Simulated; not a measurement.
# Sc3Mo3NaBeH3, PBE: a self-consistent calculation at fixed positions

Program: an electronic-structure code (development build), plane waves with its own PAW datasets. The cell is a stack of two films. It was generated, and needn't be a real material.

## Input

Lengths are in Å, energies in eV and positions fractional. Keys for the starting density, mixing and convergence are left out.

```yaml
crystal:
  lattice:
    - [3.15766, 0.035615, -0.018848]
    - [-0.035615, -3.116824, 0.010704]
    - [-0.078701, -0.044696, 13.333923]
  atoms:
    - { symbol: Sc, position: [0.359961, 0.626898, 0.058107] }
    - { symbol: Sc, position: [0.354948, 0.628551, 0.297204] }
    - { symbol: Sc, position: [0.35501, 0.624354, 0.535627] }
    - { symbol: Mo, position: [0.870311, 0.120364, 0.177041] }
    - { symbol: Mo, position: [0.859955, 0.122782, 0.417283] }
    - { symbol: Mo, position: [0.85802, 0.127552, 0.652705] }
    - { symbol: Na, position: [0.705546, 0.409484, 0.797105] }
    - { symbol: Be, position: [0.2178, 0.898797, 0.919583] }
    - { symbol: H, position: [0.195139, 0.903659, 0.798185] }
    - { symbol: H, position: [0.194773, 0.405565, 0.918808] }
    - { symbol: H, position: [0.705625, 0.896991, 0.92075] }
kpoints:
  mp_grid: { grid: [6, 6, 2], shift: [0.5, 0.5, 0.5] }
magnetization:
  spin_polarized: false
scf:
  occupations: { method: fermi_dirac }
  lower_state_search: "off"
hamiltonian:
  pseudopotentials: { kind: paw }
  xc: pbe
basis:
  ecutwfc: 420
```

## Result

- Free energy: -22895.4308 eV per cell, -2081.4028 eV per atom (its zero depends on the PAW datasets)
- Energy extrapolated to zero smearing: -22895.2908 eV per cell
- Valence electrons: 89
- k-points at the start of the run: 36
- Spin: not polarised

Electrons near each atom are the smooth valence density's integral over a sphere (radii in Å: Sc 1.40, Mo 1.40, Na 1.40, Be 1.31, H 0.66). The spheres may overlap, only waves up to 11 Å⁻¹ are summed, and the values aren't ionic charges.

| Atom | Electrons |
|---|---|
| Sc 1 | 10.09 |
| Sc 2 | 10.19 |
| Sc 3 | 10.21 |
| Mo 4 | 12.91 |
| Mo 5 | 12.89 |
| Mo 6 | 12.75 |
| Na 7 | 8.90 |
| Be 8 | 2.62 |
| H 9 | 0.67 |
| H 10 | 0.74 |
| H 11 | 0.71 |

Long-wave Fourier components of the smooth valence density, as its integral over the cell times exp(-iG·r), in electrons:

| h k l | d, Å | Re | Im |
|---|---|---|---|
| 0 0 1 | 13.333 | -10.9 | -8.20 |
| 0 0 2 | 6.667 | -3.35 | -7.94 |
| 0 0 3 | 4.444 | -3.00 | -5.10 |
| 0 0 4 | 3.333 | -3.49 | -2.66 |
| 1 0 0 | 3.157 | 2.06 | 8.00 |
| 0 1 0 | 3.116 | -1.17 | -5.55 |
| 1 0 -1 | 3.080 | 3.63 | -3.03 |
| 1 0 1 | 3.064 | -11.6 | -3.75 |
| 0 1 1 | 3.039 | 0.03 | 0.37 |
| 0 1 -1 | 3.030 | -9.93 | 6.78 |
| 1 0 -2 | 2.866 | -3.60 | -8.20 |
| 1 0 2 | 2.840 | -4.48 | -14.0 |
| 0 1 2 | 2.830 | -2.30 | 3.90 |
| 0 1 -2 | 2.816 | -0.69 | 12.9 |

This state isn't known to be the ground state.
